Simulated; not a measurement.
# O6HgV2, r2SCAN with spin-orbit coupling: a self-consistent calculation at fixed positions

Program: an electronic-structure code (development build), plane waves with its own PAW datasets. The cell is a known structure type with other elements put in, at an estimated volume. It was generated, and needn't be a real material.

## Input

Lengths are in Å, energies in eV and positions fractional. Keys for the starting density, mixing and convergence are left out.

```yaml
crystal:
  lattice:
    - [0.0, 3.639401, 0.0]
    - [4.773144, -1.819701, 0.0]
    - [2.667075, 0.0, -6.60125]
  atoms:
    - { symbol: O, position: [0.306, 0.612, 0.5623] }
    - { symbol: O, position: [0.694, 0.388, 0.4377] }
    - { symbol: Hg, position: [0.0, 0.0, 0.0] }
    - { symbol: V, position: [0.188, 0.376, 0.3603] }
    - { symbol: V, position: [0.812, 0.624, 0.6397] }
    - { symbol: O, position: [0.331, 0.662, 0.1265] }
    - { symbol: O, position: [0.669, 0.338, 0.8735] }
    - { symbol: O, position: [0.027, 0.054, 0.3024] }
    - { symbol: O, position: [0.973, 0.946, 0.6976] }
kpoints:
  mp_grid: { grid: [5, 4, 3], shift: [0.5, 0.5, 0.0] }
magnetization:
  noncollinear: true
  spin_orbit: true
scf:
  occupations: { method: fermi_dirac }
hamiltonian:
  pseudopotentials: { kind: paw_fr }
  xc: r2scan
basis:
  ecutwfc: 500
```

## Result

- Free energy: -23049.0686 eV per cell, -2561.0076 eV per atom (its zero depends on the PAW datasets)
- Energy extrapolated to zero smearing: -23049.0686 eV per cell
- Valence electrons: 82
- k-points at the start of the run: 30
- Spin: spinor wavefunctions, with every site's spin moment under 0.01 μB

Electrons near each atom are the smooth valence density's integral over a sphere (radii in Å: O 0.95, Hg 1.40, V 1.40). The spheres may overlap, only waves up to 11 Å⁻¹ are summed, and the values aren't ionic charges.

| Atom | Electrons |
|---|---|
| O 1 | 5.74 |
| O 2 | 5.74 |
| Hg 3 | 18.39 |
| V 4 | 13.74 |
| V 5 | 13.74 |
| O 6 | 5.66 |
| O 7 | 5.66 |
| O 8 | 5.66 |
| O 9 | 5.66 |

Long-wave Fourier components of the smooth valence density, as its integral over the cell times exp(-iG·r), in electrons:

| h k l | d, Å | Re | Im |
|---|---|---|---|
| 0 0 1 | 6.601 | -3.05 | 0.00 |
| 0 1 1 | 4.547 | 14.9 | 0.00 |
| 0 1 0 | 4.426 | -2.22 | 0.00 |
| 1 0 0 | 3.366 | 21.6 | 0.00 |
| 1 -1 0 | 3.366 | 21.6 | 0.00 |
| 0 1 2 | 3.305 | 29.8 | 0.00 |
| 0 0 2 | 3.301 | 9.16 | 0.00 |
| 1 -1 -1 | 3.188 | -10.1 | 0.00 |
| 1 0 1 | 3.188 | -10.1 | 0.00 |
| 0 1 -1 | 3.168 | 29.5 | 0.00 |
| 1 0 -1 | 2.839 | 20.1 | 0.00 |
| 1 -1 1 | 2.839 | 20.1 | 0.00 |
| 1 0 2 | 2.545 | 3.41 | 0.00 |
| 1 -1 -2 | 2.545 | 3.41 | 0.00 |

This state isn't known to be the ground state.
